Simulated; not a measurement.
# Si4Ir4Ho2, r2SCAN: a self-consistent calculation at fixed positions

Program: an electronic-structure code (development build), plane waves with its own PAW datasets. The cell is strained, with displaced atoms. It was generated, and needn't be a real material.

## Input

Lengths are in Å, energies in eV and positions fractional. Keys for the starting density, mixing and convergence are left out.

```yaml
crystal:
  lattice:
    - [-2.03762, 6.056996, 4.83419]
    - [4.013734, -0.006131, -0.017953]
    - [2.025359, 2.040794, -4.866522]
  atoms:
    - { symbol: Si, position: [0.205379, 0.371001, 0.451185] }
    - { symbol: Si, position: [0.687333, 0.370426, 0.925369] }
    - { symbol: Si, position: [0.316436, 0.616551, 0.058429] }
    - { symbol: Si, position: [0.813188, 0.641589, 0.563942] }
    - { symbol: Ir, position: [0.386096, 0.249817, 0.881551], spin: 1.0 }
    - { symbol: Ir, position: [0.866078, 0.23815, 0.371174], spin: -1.0 }
    - { symbol: Ir, position: [0.110931, 0.731775, 0.617962], spin: 1.0 }
    - { symbol: Ir, position: [0.621991, 0.773422, 0.115838], spin: -1.0 }
    - { symbol: Ho, position: [0.000576, 0.00084, 0.997955], spin: 4.0 }
    - { symbol: Ho, position: [0.509602, 0.997552, 0.516116], spin: -4.0 }
kpoints:
  mp_grid: { grid: [3, 5, 4], shift: [0.5, 0.5, 0.5] }
magnetization:
  spin_polarized: true
scf:
  occupations: { method: gaussian, width: 0.0171 }
hamiltonian:
  pseudopotentials: { kind: paw }
  xc: r2scan
basis:
  ecutwfc: 500
```

## Result

- Free energy: -73025.8169 eV per cell, -7302.5817 eV per atom (its zero depends on the PAW datasets)
- Energy extrapolated to zero smearing: -73025.8167 eV per cell
- Valence electrons: 126
- k-points at the start of the run: 30
- Spin: collinear
- Total spin moment of the cell: about -0.1 μB

Electrons near each atom are the smooth valence density's integral over a sphere (radii in Å: Si 1.40, Ir 1.40, Ho 1.40). The spheres may overlap, only waves up to 11 Å⁻¹ are summed, and the values aren't ionic charges. The spin moments are the program's own, from other spheres that don't overlap.

| Atom | Electrons | Spin moment, μB |
|---|---|---|
| Si 1 | 4.08 | 0.00 |
| Si 2 | 4.43 | 0.00 |
| Si 3 | 4.26 | 0.00 |
| Si 4 | 4.47 | 0.00 |
| Ir 5 | 16.54 | 0.00 |
| Ir 6 | 16.43 | 0.00 |
| Ir 7 | 16.43 | 0.00 |
| Ir 8 | 16.52 | 0.00 |
| Ho 9 | 18.82 | 3.85 |
| Ho 10 | 18.86 | -3.89 |

Long-wave Fourier components of the smooth valence density, as its integral over the cell times exp(-iG·r), in electrons:

| h k l | d, Å | Re | Im |
|---|---|---|---|
| 1 0 0 | 7.451 | -1.03 | 3.20 |
| 0 0 1 | 5.072 | 0.72 | 1.96 |
| 1 0 -1 | 4.849 | -20.3 | 0.28 |
| 1 0 1 | 3.747 | 22.7 | -2.24 |
| 2 0 0 | 3.726 | 28.2 | -1.58 |
| 1 -1 -1 | 3.720 | 24.1 | 0.32 |
| 0 1 0 | 3.697 | 27.0 | -0.03 |
| 0 1 1 | 3.539 | 1.00 | -1.99 |
| 1 -1 0 | 3.537 | -1.66 | 2.24 |
| 2 0 -1 | 3.488 | 0.42 | -2.85 |
| 2 -1 -1 | 3.152 | 1.92 | 0.11 |
| 1 1 0 | 3.124 | -1.08 | 4.68 |
| 2 -1 0 | 2.855 | -8.35 | -3.47 |
| 1 1 1 | 2.846 | -8.12 | -4.08 |

This state isn't known to be the ground state. An open f shell has many self-consistent states, and a run often ends in a higher one.
